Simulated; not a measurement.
# LiSi2Ru2, PBE: a self-consistent calculation at fixed positions

Program: an electronic-structure code (development build), plane waves with its own PAW datasets. The cell is a known structure type with other elements put in, at an estimated volume. It was generated, and needn't be a real material.

## Input

Lengths are in Å, energies in eV and positions fractional. Keys for the starting density, mixing and convergence are left out.

```yaml
crystal:
  lattice:
    - [0.0, 3.939742, 0.0]
    - [3.939742, 0.0, 0.0]
    - [1.969871, 1.969871, -4.502643]
  atoms:
    - { symbol: Li, position: [0.0, 0.0, 0.0] }
    - { symbol: Si, position: [0.375, 0.375, 0.25] }
    - { symbol: Si, position: [0.625, 0.625, 0.75] }
    - { symbol: Ru, position: [0.75, 0.25, 0.5] }
    - { symbol: Ru, position: [0.25, 0.75, 0.5] }
kpoints:
  mp_grid: { grid: [5, 5, 4], shift: [0.5, 0.5, 0.0] }
magnetization:
  spin_polarized: false
scf:
  occupations: { method: fermi_dirac }
  lower_state_search: "off"
hamiltonian:
  pseudopotentials: { kind: paw }
  xc: pbe
basis:
  ecutwfc: 420
```

## Result

- Free energy: -13235.0307 eV per cell, -2647.0061 eV per atom (its zero depends on the PAW datasets)
- Energy extrapolated to zero smearing: -13234.9904 eV per cell
- Valence electrons: 43
- k-points at the start of the run: 33
- Spin: not polarised

Electrons near each atom are the smooth valence density's integral over a sphere (radii in Å: Li 1.40, Si 1.40, Ru 1.40). The spheres may overlap, only waves up to 11 Å⁻¹ are summed, and the values aren't ionic charges.

| Atom | Electrons |
|---|---|
| Li 1 | 2.71 |
| Si 2 | 4.48 |
| Si 3 | 4.48 |
| Ru 4 | 15.75 |
| Ru 5 | 15.75 |

Long-wave Fourier components of the smooth valence density, as its integral over the cell times exp(-iG·r), in electrons:

| h k l | d, Å | Re | Im |
|---|---|---|---|
| 0 0 1 | 4.503 | -23.1 | 0.00 |
| 0 1 0 | 3.609 | -0.33 | 0.00 |
| 0 1 1 | 3.609 | -0.33 | 0.00 |
| 1 0 0 | 3.609 | -0.33 | 0.00 |
| 1 0 1 | 3.609 | -0.33 | 0.00 |
| 1 1 1 | 2.786 | -14.5 | 0.00 |
| 1 -1 0 | 2.786 | -14.5 | 0.00 |
| 0 1 2 | 2.388 | 2.34 | 0.00 |
| 0 1 -1 | 2.388 | 2.34 | 0.00 |
| 1 0 2 | 2.388 | 2.34 | 0.00 |
| 1 0 -1 | 2.388 | 2.34 | 0.00 |
| 1 1 0 | 2.369 | 16.5 | 0.00 |
| 1 1 2 | 2.369 | 16.5 | 0.00 |
| 1 -1 1 | 2.369 | 16.5 | 0.00 |

This state isn't known to be the ground state.
